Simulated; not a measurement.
# Hg2La2Cs2Se6, PBE: a self-consistent calculation at fixed positions

Program: an electronic-structure code (development build), plane waves with its own PAW datasets. The cell is strained, with displaced atoms. It was generated, and needn't be a real material.

## Input

Lengths are in Å, energies in eV and positions fractional. Keys for the starting density, mixing and convergence are left out.

```yaml
crystal:
  lattice:
    - [4.395941, 0.002063, 0.003119]
    - [2.194283, -7.861107, -0.004302]
    - [-0.008085, -0.008501, -11.408781]
  atoms:
    - { symbol: Hg, position: [0.44854, 0.085467, 0.750463] }
    - { symbol: Hg, position: [0.557471, 0.921576, 0.248486] }
    - { symbol: La, position: [0.016412, 0.994776, 0.001002] }
    - { symbol: La, position: [0.98401, 0.001728, 0.499311] }
    - { symbol: Cs, position: [0.749662, 0.512158, 0.751049] }
    - { symbol: Cs, position: [0.275202, 0.481519, 0.250993] }
    - { symbol: Se, position: [0.388288, 0.25211, 0.947401] }
    - { symbol: Se, position: [0.627692, 0.745138, 0.443541] }
    - { symbol: Se, position: [0.626707, 0.746586, 0.049474] }
    - { symbol: Se, position: [0.3832, 0.250806, 0.557381] }
    - { symbol: Se, position: [0.057213, 0.881793, 0.749735] }
    - { symbol: Se, position: [0.932906, 0.126622, 0.256686] }
kpoints:
  mp_grid: { grid: [4, 3, 2], shift: [0.5, 0.5, 0.0] }
magnetization:
  spin_polarized: false
scf:
  occupations: { method: fermi_dirac }
  lower_state_search: "off"
hamiltonian:
  pseudopotentials: { kind: paw }
  xc: pbe
basis:
  ecutwfc: 420
```

## Result

- Free energy: -84298.5720 eV per cell, -7024.8810 eV per atom (its zero depends on the PAW datasets)
- Energy extrapolated to zero smearing: -84298.5719 eV per cell
- Valence electrons: 176
- k-points at the start of the run: 12
- Spin: not polarised

Electrons near each atom are the smooth valence density's integral over a sphere (radii in Å: Hg 1.40, La 1.40, Cs 1.40, Se 1.40). The spheres may overlap, only waves up to 11 Å⁻¹ are summed, and the values aren't ionic charges.

| Atom | Electrons |
|---|---|
| Hg 1 | 18.67 |
| Hg 2 | 18.63 |
| La 3 | 8.18 |
| La 4 | 8.19 |
| Cs 5 | 6.70 |
| Cs 6 | 6.69 |
| Se 7 | 15.05 |
| Se 8 | 15.05 |
| Se 9 | 15.05 |
| Se 10 | 15.09 |
| Se 11 | 15.09 |
| Se 12 | 15.09 |

Long-wave Fourier components of the smooth valence density, as its integral over the cell times exp(-iG·r), in electrons:

| h k l | d, Å | Re | Im |
|---|---|---|---|
| 0 0 1 | 11.409 | -0.06 | 0.29 |
| 0 1 0 | 7.862 | 56.2 | -1.38 |
| 0 1 1 | 6.478 | 15.2 | 1.11 |
| 0 1 -1 | 6.469 | -15.7 | 0.68 |
| 0 0 2 | 5.704 | -15.3 | 1.40 |
| 0 1 2 | 4.620 | -24.2 | 2.11 |
| 0 1 -2 | 4.614 | -23.2 | 1.61 |
| 1 0 0 | 4.235 | -31.4 | 2.90 |
| 1 1 0 | 4.233 | -29.2 | 2.64 |
| 1 0 -1 | 3.972 | -23.4 | -1.14 |
| 1 1 -1 | 3.970 | 17.2 | -0.30 |
| 1 0 1 | 3.968 | 21.0 | -0.94 |
| 1 1 1 | 3.967 | -18.4 | -0.74 |
| 0 2 0 | 3.931 | -13.9 | -0.96 |

This state isn't known to be the ground state.
